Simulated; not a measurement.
# Ba2O6Ti2, r2SCAN +U: a self-consistent calculation at fixed positions

Program: an electronic-structure code (development build), plane waves with its own PAW datasets. The cell matches entry 4124842 of the Crystallography Open Database, at 1.016 times its volume per atom.

## Input

Lengths are in Å, energies in eV and positions fractional. Keys for the starting density, mixing and convergence are left out.

```yaml
crystal:
  lattice:
    - [4.0547757, 4.0547757, 0.0]
    - [4.0547757, -4.0547757, 0.0]
    - [0.0, 0.0, 4.0547757]
  atoms:
    - { symbol: Ba, position: [0.0, 0.0, 0.0] }
    - { symbol: Ba, position: [0.5, 0.5, 0.0] }
    - { symbol: O, position: [0.0, 0.5, 0.0] }
    - { symbol: O, position: [0.5, 0.0, 0.0] }
    - { symbol: O, position: [0.25, 0.75, 0.5] }
    - { symbol: O, position: [0.75, 0.25, 0.5] }
    - { symbol: O, position: [0.25, 0.25, 0.5] }
    - { symbol: O, position: [0.75, 0.75, 0.5] }
    - { symbol: Ti, position: [0.0, 0.5, 0.5], spin: 1.0 }
    - { symbol: Ti, position: [0.5, 0.0, 0.5], spin: 1.0 }
kpoints:
  mp_grid: { grid: [3, 3, 5], shift: [0.0, 0.0, 0.0] }
magnetization:
  spin_polarized: true
scf:
  occupations: { method: fermi_dirac }
hamiltonian:
  pseudopotentials: { kind: paw }
  xc: r2scan
  hubbard:
    projectors: all-electron-ortho-atomic
    sites: [{ species: Ti, l: d, u: 1.98, j: 0.9 }]
total_charge: -2
basis:
  ecutwfc: 500
```

## Result

- Free energy: -20340.3458 eV per cell, -2034.0346 eV per atom (its zero depends on the PAW datasets)
- Energy extrapolated to zero smearing: -20340.3165 eV per cell
- Valence electrons: 82
- k-points at the start of the run: 23 (the crystal's symmetry wasn't imposed)
- Spin: collinear
- Total spin moment of the cell: about 2.0 μB

Electrons near each atom are the smooth valence density's integral over a sphere (radii in Å: Ba 1.40, O 0.95, Ti 1.40). The spheres may overlap, only waves up to 11 Å⁻¹ are summed, and the values aren't ionic charges. The spin moments are the program's own, from other spheres that don't overlap.

| Atom | Electrons | Spin moment, μB |
|---|---|---|
| Ba 1 | 7.50 | 0.01 |
| Ba 2 | 7.50 | 0.01 |
| O 3 | 5.80 | 0.00 |
| O 4 | 5.80 | 0.00 |
| O 5 | 5.80 | 0.00 |
| O 6 | 5.80 | 0.00 |
| O 7 | 5.80 | 0.00 |
| O 8 | 5.80 | 0.00 |
| Ti 9 | 11.76 | 0.69 |
| Ti 10 | 11.76 | 0.69 |

Long-wave Fourier components of the smooth valence density, as its integral over the cell times exp(-iG·r), in electrons:

| h k l | d, Å | Re | Im |
|---|---|---|---|
| 0 0 1 | 4.055 | -17.5 | 0.00 |
| 1 1 0 | 4.055 | -17.5 | 0.00 |
| 1 -1 0 | 4.055 | -17.5 | 0.00 |
| 0 1 1 | 3.311 | -0.06 | 0.00 |
| 0 1 -1 | 3.311 | 0.06 | 0.00 |
| 0 2 0 | 2.867 | 11.3 | 0.00 |
| 1 1 1 | 2.867 | 11.3 | 0.00 |
| 1 1 -1 | 2.867 | 11.4 | 0.00 |
| 1 -1 1 | 2.867 | 11.3 | 0.00 |
| 1 -1 -1 | 2.867 | 11.4 | 0.00 |
| 2 0 0 | 2.867 | 11.4 | 0.00 |
| 1 2 0 | 2.564 | 0.04 | 0.00 |
| 1 -2 0 | 2.564 | -0.04 | 0.00 |
| 2 1 0 | 2.564 | -0.04 | 0.00 |

This state isn't known to be the ground state.
